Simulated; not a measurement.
# SbCa3Cl3, PBE: a self-consistent calculation at fixed positions

Program: an electronic-structure code (development build), plane waves with its own PAW datasets. The cell is a known structure type with other elements put in, then strained and with its atoms displaced. It was generated, and needn't be a real material.

## Input

Lengths are in Å, energies in eV and positions fractional. Keys for the starting density, mixing and convergence are left out.

```yaml
crystal:
  lattice:
    - [5.909409, -0.000956, -0.00497]
    - [-0.000956, 5.917403, -0.00462]
    - [-0.00497, -0.00462, 5.914925]
  atoms:
    - { symbol: Sb, position: [0.034788, 0.945401, 0.970707] }
    - { symbol: Ca, position: [0.484914, 0.086016, 0.986085] }
    - { symbol: Ca, position: [0.012199, 0.540994, 0.922947] }
    - { symbol: Ca, position: [0.008959, 0.949955, 0.508253] }
    - { symbol: Cl, position: [0.001804, 0.502753, 0.497931] }
    - { symbol: Cl, position: [0.506199, 0.982052, 0.48496] }
    - { symbol: Cl, position: [0.409515, 0.501343, 0.968596] }
kpoints:
  mp_grid: { grid: [3, 3, 3], shift: [0.0, 0.0, 0.5] }
magnetization:
  spin_polarized: false
scf:
  occupations: { method: cold, width: 0.0403 }
  lower_state_search: "off"
hamiltonian:
  pseudopotentials: { kind: paw }
  xc: pbe
basis:
  ecutwfc: 420
```

## Result

- Free energy: -15183.8875 eV per cell, -2169.1268 eV per atom (its zero depends on the PAW datasets)
- Energy extrapolated to zero smearing: -15183.8875 eV per cell
- Valence electrons: 66
- k-points at the start of the run: 14
- Spin: not polarised

Electrons near each atom are the smooth valence density's integral over a sphere (radii in Å: Sb 1.40, Ca 1.40, Cl 1.28). The spheres may overlap, only waves up to 11 Å⁻¹ are summed, and the values aren't ionic charges.

| Atom | Electrons |
|---|---|
| Sb 1 | 13.55 |
| Ca 2 | 8.48 |
| Ca 3 | 8.85 |
| Ca 4 | 8.48 |
| Cl 5 | 6.27 |
| Cl 6 | 6.21 |
| Cl 7 | 6.32 |

Long-wave Fourier components of the smooth valence density, as its integral over the cell times exp(-iG·r), in electrons:

| h k l | d, Å | Re | Im |
|---|---|---|---|
| 0 1 0 | 5.917 | 13.2 | 5.68 |
| 0 0 1 | 5.915 | 14.0 | 7.92 |
| 1 0 0 | 5.909 | 16.0 | -7.80 |
| 0 1 -1 | 4.187 | 0.37 | 0.65 |
| 1 0 -1 | 4.184 | -2.16 | -10.7 |
| 1 -1 0 | 4.182 | -2.03 | -10.6 |
| 1 1 0 | 4.181 | -0.63 | 11.1 |
| 0 1 1 | 4.180 | -2.18 | -2.79 |
| 1 0 1 | 4.177 | 0.51 | -1.29 |
| 1 1 -1 | 3.418 | 6.71 | 6.52 |
| 1 -1 -1 | 3.415 | 2.35 | -5.60 |
| 1 -1 1 | 3.415 | 5.46 | -6.27 |
| 1 1 1 | 3.410 | 2.71 | 6.50 |
| 0 2 0 | 2.959 | 29.1 | 1.89 |

This state isn't known to be the ground state.
